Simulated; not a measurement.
# F5SiYCs2Na, r2SCAN: a self-consistent calculation at fixed positions

Program: an electronic-structure code (development build), plane waves with its own PAW datasets. The cell is a crystal's, with a point defect. It was generated, and needn't be a real material.

## Input

Lengths are in Å, energies in eV and positions fractional. Keys for the starting density, mixing and convergence are left out.

```yaml
crystal:
  lattice:
    - [0.002339, 4.622364, 4.59171]
    - [4.590406, -0.029262, 4.623311]
    - [4.501931, 4.56549, 0.059213]
  atoms:
    - { symbol: F, position: [0.761991, 0.258574, 0.251447] }
    - { symbol: Si, position: [0.250983, 0.758405, 0.239374] }
    - { symbol: F, position: [0.264307, 0.732394, 0.760137] }
    - { symbol: F, position: [0.757702, 0.240545, 0.74655] }
    - { symbol: F, position: [0.269107, 0.230029, 0.768523] }
    - { symbol: F, position: [0.74451, 0.769598, 0.241056] }
    - { symbol: "Y", position: [0.996371, 0.996773, 0.965008] }
    - { symbol: Cs, position: [0.250367, 0.259834, 0.249983] }
    - { symbol: Cs, position: [0.743024, 0.74885, 0.749805] }
    - { symbol: Na, position: [0.512091, 0.480521, 0.512326] }
kpoints:
  mp_grid: { grid: [4, 4, 4], shift: [0.5, 0.0, 0.0] }
magnetization:
  spin_polarized: false
scf:
  occupations: { method: fermi_dirac }
  lower_state_search: "off"
hamiltonian:
  pseudopotentials: { kind: paw }
  xc: r2scan
basis:
  ecutwfc: 500
```

## Result

- Free energy: -21417.3290 eV per cell, -2141.7329 eV per atom (its zero depends on the PAW datasets)
- Energy extrapolated to zero smearing: -21417.2431 eV per cell
- Valence electrons: 77
- k-points at the start of the run: 32
- Spin: not polarised

Electrons near each atom are the smooth valence density's integral over a sphere (radii in Å: F 0.96, Si 1.40, Y 1.40, Cs 1.40, Na 1.40). The spheres may overlap, only waves up to 11 Å⁻¹ are summed, and the values aren't ionic charges.

| Atom | Electrons |
|---|---|
| F 1 | 6.70 |
| Si 2 | 3.19 |
| F 3 | 6.73 |
| F 4 | 6.75 |
| F 5 | 6.71 |
| F 6 | 6.72 |
| Y 7 | 9.08 |
| Cs 8 | 6.70 |
| Cs 9 | 6.70 |
| Na 10 | 8.58 |

Long-wave Fourier components of the smooth valence density, as its integral over the cell times exp(-iG·r), in electrons:

| h k l | d, Å | Re | Im |
|---|---|---|---|
| 0 1 0 | 5.343 | 0.95 | -4.65 |
| 1 1 1 | 5.297 | -0.72 | 6.17 |
| 1 0 0 | 5.293 | -0.87 | 4.69 |
| 0 0 1 | 5.206 | 1.51 | 6.10 |
| 1 0 1 | 4.608 | 20.8 | -2.15 |
| 1 1 0 | 4.577 | 13.2 | 0.54 |
| 0 1 1 | 4.544 | 13.0 | 2.68 |
| 1 -1 0 | 3.266 | 12.2 | 0.25 |
| 2 1 1 | 3.258 | 12.1 | 0.29 |
| 1 2 1 | 3.257 | 3.51 | 4.07 |
| 0 1 -1 | 3.237 | 12.3 | 0.46 |
| 1 1 2 | 3.205 | 11.5 | 1.65 |
| 1 0 -1 | 3.193 | 3.18 | -0.78 |
| 1 -1 1 | 2.788 | -0.32 | -1.75 |

This state isn't known to be the ground state.
